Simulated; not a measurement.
# O8Hg2S2, r2SCAN: a self-consistent calculation at fixed positions

Program: an electronic-structure code (development build), plane waves with its own PAW datasets. The cell is a known structure type with other elements put in, then strained and with its atoms displaced. It was generated, and needn't be a real material.

## Input

Lengths are in Å, energies in eV and positions fractional. Keys for the starting density, mixing and convergence are left out.

```yaml
crystal:
  lattice:
    - [6.681777, 0.057788, -0.034441]
    - [0.042332, 4.704859, 0.037751]
    - [-0.025527, 0.038196, 4.877491]
  atoms:
    - { symbol: O, position: [0.996972, 0.676139, 0.414751] }
    - { symbol: O, position: [0.492435, 0.33332, 0.911005] }
    - { symbol: Hg, position: [0.002518, 0.859114, 0.005644] }
    - { symbol: Hg, position: [0.495448, 0.14812, 0.496342] }
    - { symbol: O, position: [0.006432, 0.302562, 0.811356] }
    - { symbol: O, position: [0.499772, 0.705716, 0.304569] }
    - { symbol: S, position: [0.996763, 0.335844, 0.471895] }
    - { symbol: S, position: [0.496837, 0.660425, 0.977405] }
    - { symbol: O, position: [0.69473, 0.811282, 0.838583] }
    - { symbol: O, position: [0.810023, 0.195173, 0.329474] }
    - { symbol: O, position: [0.30108, 0.812604, 0.833932] }
    - { symbol: O, position: [0.19569, 0.189737, 0.328868] }
kpoints:
  mp_grid: { grid: [3, 4, 4], shift: [0.0, 0.5, 0.5] }
magnetization:
  spin_polarized: false
scf:
  occupations: { method: fermi_dirac }
  lower_state_search: "off"
hamiltonian:
  pseudopotentials: { kind: paw }
  xc: r2scan
basis:
  ecutwfc: 500
```

## Result

- Free energy: -34005.3168 eV per cell, -2833.7764 eV per atom (its zero depends on the PAW datasets)
- Energy extrapolated to zero smearing: -34005.3168 eV per cell
- Valence electrons: 100
- k-points at the start of the run: 24
- Spin: not polarised

Electrons near each atom are the smooth valence density's integral over a sphere (radii in Å: O 0.95, Hg 1.40, S 1.32). The spheres may overlap, only waves up to 11 Å⁻¹ are summed, and the values aren't ionic charges.

| Atom | Electrons |
|---|---|
| O 1 | 5.75 |
| O 2 | 5.79 |
| Hg 3 | 18.50 |
| Hg 4 | 18.44 |
| O 5 | 5.68 |
| O 6 | 5.74 |
| S 7 | 7.62 |
| S 8 | 7.75 |
| O 9 | 5.71 |
| O 10 | 5.78 |
| O 11 | 5.76 |
| O 12 | 5.73 |

Long-wave Fourier components of the smooth valence density, as the integral over the cell of the density times exp(-iG·r), in electrons:

| h k l | d, Å | Re | Im |
|---|---|---|---|
| 1 0 0 | 6.681 | 0.28 | -1.32 |
| 0 0 1 | 4.877 | 0.61 | -1.27 |
| 0 1 0 | 4.704 | 15.3 | -0.32 |
| 1 0 -1 | 3.959 | 14.5 | 2.81 |
| 1 0 1 | 3.919 | 15.3 | -3.15 |
| 1 1 0 | 3.879 | 0.08 | 10.3 |
| 1 -1 0 | 3.814 | 1.11 | -11.2 |
| 0 1 1 | 3.413 | -2.71 | 23.7 |
| 0 1 -1 | 3.359 | 3.43 | 24.8 |
| 2 0 0 | 3.340 | 36.3 | 0.86 |
| 1 1 1 | 3.046 | 19.5 | -2.41 |
| 1 -1 -1 | 3.033 | 19.5 | 2.87 |
| 1 1 -1 | 3.025 | 19.6 | 1.88 |
| 1 -1 1 | 2.977 | 18.5 | -0.88 |

This state isn't known to be the ground state.
